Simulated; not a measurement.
# Li, r2SCAN: a self-consistent calculation at fixed positions

Program: an electronic-structure code (development build), plane waves with its own PAW datasets. The cell matches entry 9008473 of the Crystallography Open Database, at 0.998 times its volume per atom.

## Input

Lengths are in Å, energies in eV and positions fractional. Keys for the starting density, mixing and convergence are left out.

```yaml
crystal:
  lattice:
    - [0.0, 2.200654, 2.200654]
    - [2.200654, 0.0, 2.200654]
    - [2.200654, 2.200654, 0.0]
  atoms:
    - { symbol: Li, position: [0.0, 0.0, 0.0] }
kpoints:
  mp_grid: { grid: [7, 7, 7], shift: [0.0, 0.0, 0.0] }
magnetization:
  spin_polarized: false
scf:
  occupations: { method: methfessel_paxton, width: 0.0269 }
  lower_state_search: "off"
hamiltonian:
  pseudopotentials: { kind: paw }
  xc: r2scan
basis:
  ecutwfc: 500
```

## Result

- Free energy: -205.1514 eV per cell, -205.1514 eV per atom (its zero depends on the PAW datasets)
- Energy extrapolated to zero smearing: -205.1514 eV per cell
- Valence electrons: 3
- k-points at the start of the run: 20
- Spin: not polarised

Electrons near each atom are the smooth valence density's integral over a sphere (radii in Å: Li 1.40). The spheres may overlap, only waves up to 11 Å⁻¹ are summed, and the values aren't ionic charges.

| Atom | Electrons |
|---|---|
| Li 1 | 2.48 |

Long-wave Fourier components of the smooth valence density, as its integral over the cell times exp(-iG·r), in electrons:

| h k l | d, Å | Re | Im |
|---|---|---|---|
| 0 0 1 | 2.541 | 1.65 | 0.00 |
| 0 1 0 | 2.541 | 1.65 | 0.00 |
| 1 0 0 | 2.541 | 1.65 | 0.00 |
| 1 1 1 | 2.541 | 1.65 | 0.00 |
| 0 1 1 | 2.201 | 1.57 | 0.00 |
| 1 0 1 | 2.201 | 1.57 | 0.00 |
| 1 1 0 | 2.201 | 1.57 | 0.00 |
| 0 1 -1 | 1.556 | 1.28 | 0.00 |
| 1 0 -1 | 1.556 | 1.28 | 0.00 |
| 1 1 2 | 1.556 | 1.28 | 0.00 |
| 1 2 1 | 1.556 | 1.28 | 0.00 |
| 1 -1 0 | 1.556 | 1.28 | 0.00 |
| 2 1 1 | 1.556 | 1.28 | 0.00 |
| 0 1 2 | 1.327 | 1.10 | 0.00 |

This state isn't known to be the ground state.
